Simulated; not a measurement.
# Nb3Si6, PBE: a self-consistent calculation at fixed positions

Program: an electronic-structure code (development build), plane waves with its own PAW datasets. The cell is a known structure type with other elements put in, then strained and with its atoms displaced. It was generated, and needn't be a real material.

## Input

Lengths are in Å, energies in eV and positions fractional. Keys for the starting density, mixing and convergence are left out.

```yaml
crystal:
  lattice:
    - [4.705438, -0.022675, -0.049737]
    - [-2.372356, 4.087313, 0.010212]
    - [-0.068306, -0.023243, 6.575462]
  atoms:
    - { symbol: Nb, position: [0.531649, 0.050892, 0.972328] }
    - { symbol: Nb, position: [0.50655, 0.491661, 0.682971] }
    - { symbol: Nb, position: [0.988968, 0.508631, 0.330526] }
    - { symbol: Si, position: [0.153057, 0.235844, 0.967888] }
    - { symbol: Si, position: [0.834819, 0.219788, 0.667028] }
    - { symbol: Si, position: [0.744953, 0.925204, 0.35952] }
    - { symbol: Si, position: [0.878688, 0.706012, 0.981029] }
    - { symbol: Si, position: [0.108734, 0.759463, 0.673899] }
    - { symbol: Si, position: [0.290068, 0.155097, 0.324198] }
kpoints:
  mp_grid: { grid: [5, 5, 3], shift: [0.5, 0.5, 0.5] }
magnetization:
  spin_polarized: false
scf:
  occupations: { method: fermi_dirac }
  lower_state_search: "off"
hamiltonian:
  pseudopotentials: { kind: paw }
  xc: pbe
basis:
  ecutwfc: 420
```

## Result

- Free energy: -17472.1544 eV per cell, -1941.3505 eV per atom (its zero depends on the PAW datasets)
- Energy extrapolated to zero smearing: -17472.1066 eV per cell
- Valence electrons: 63
- k-points at the start of the run: 38
- Spin: not polarised

Electrons near each atom are the smooth valence density's integral over a sphere (radii in Å: Nb 1.40, Si 1.40). The spheres may overlap, only waves up to 11 Å⁻¹ are summed, and the values aren't ionic charges.

| Atom | Electrons |
|---|---|
| Nb 1 | 11.85 |
| Nb 2 | 11.89 |
| Nb 3 | 11.75 |
| Si 4 | 4.18 |
| Si 5 | 4.25 |
| Si 6 | 3.82 |
| Si 7 | 4.10 |
| Si 8 | 4.12 |
| Si 9 | 3.74 |

Long-wave Fourier components of the smooth valence density, as its integral over the cell times exp(-iG·r), in electrons:

| h k l | d, Å | Re | Im |
|---|---|---|---|
| 0 0 1 | 6.574 | 0.83 | 3.66 |
| 1 -1 0 | 4.092 | -6.68 | -3.89 |
| 0 1 0 | 4.076 | -6.38 | -3.66 |
| 1 0 0 | 4.058 | -4.14 | 3.07 |
| 1 -1 -1 | 3.497 | -5.26 | -11.0 |
| 1 0 -1 | 3.487 | -6.62 | 13.5 |
| 0 1 -1 | 3.475 | 12.1 | -1.79 |
| 0 1 1 | 3.453 | 13.4 | -2.90 |
| 1 -1 1 | 3.451 | -4.61 | 8.67 |
| 1 0 1 | 3.420 | -7.36 | -12.5 |
| 0 0 2 | 3.287 | -1.93 | 4.44 |
| 1 0 -2 | 2.582 | -3.55 | -5.78 |
| 1 -1 -2 | 2.581 | -5.28 | 9.27 |
| 0 1 -2 | 2.568 | 10.9 | -3.45 |

This state isn't known to be the ground state.
